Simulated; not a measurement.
# SiLiGa, PBEsol: a self-consistent calculation at fixed positions

Program: an electronic-structure code (development build), plane waves with its own PAW datasets. The cell is strained, with displaced atoms. It was generated, and needn't be a real material.

## Input

Lengths are in Å, energies in eV and positions fractional. Keys for the starting density, mixing and convergence are left out.

```yaml
crystal:
  lattice:
    - [0.009266, 3.082616, 3.099853]
    - [3.113073, -0.011751, 3.120871]
    - [3.099408, 3.089968, 0.001914]
  atoms:
    - { symbol: Si, position: [0.500191, 0.436211, 0.56193] }
    - { symbol: Li, position: [0.040893, 0.002926, 0.925834] }
    - { symbol: Ga, position: [0.234722, 0.283944, 0.293836] }
kpoints:
  mp_grid: { grid: [5, 5, 5], shift: [0.0, 0.0, 0.5] }
magnetization:
  spin_polarized: false
scf:
  occupations: { method: gaussian, width: 0.1307 }
  lower_state_search: "off"
hamiltonian:
  pseudopotentials: { kind: paw }
  xc: pbesol
basis:
  ecutwfc: 420
```

## Result

- Free energy: -4567.4957 eV per cell, -1522.4986 eV per atom (its zero depends on the PAW datasets)
- Energy extrapolated to zero smearing: -4567.4925 eV per cell
- Valence electrons: 20
- k-points at the start of the run: 63
- Spin: not polarised

Electrons near each atom are the smooth valence density's integral over a sphere (radii in Å: Si 1.40, Li 1.40, Ga 1.40). The spheres may overlap, only waves up to 11 Å⁻¹ are summed, and the values aren't ionic charges.

| Atom | Electrons |
|---|---|
| Si 1 | 3.11 |
| Li 2 | 2.77 |
| Ga 3 | 12.08 |

Long-wave Fourier components of the smooth valence density, as the integral over the cell of the density times exp(-iG·r), in electrons:

| h k l | d, Å | Re | Im |
|---|---|---|---|
| 0 1 0 | 3.599 | -1.56 | -10.3 |
| 1 1 1 | 3.580 | 4.13 | 9.56 |
| 0 0 1 | 3.578 | -2.44 | -7.96 |
| 1 0 0 | 3.566 | 1.28 | -10.4 |
| 1 1 0 | 3.109 | -6.36 | 0.98 |
| 0 1 1 | 3.102 | -5.36 | 5.19 |
| 1 0 1 | 3.092 | -6.24 | 1.64 |
| 1 2 1 | 2.204 | 7.80 | -3.92 |
| 0 1 -1 | 2.199 | 8.87 | -0.13 |
| 1 -1 0 | 2.191 | 8.75 | 1.84 |
| 1 1 2 | 2.188 | 7.09 | -3.65 |
| 1 0 -1 | 2.188 | 8.14 | 1.71 |
| 2 1 1 | 2.186 | 8.72 | -2.26 |
| 1 2 0 | 1.881 | 3.61 | 5.81 |

This state isn't known to be the ground state.
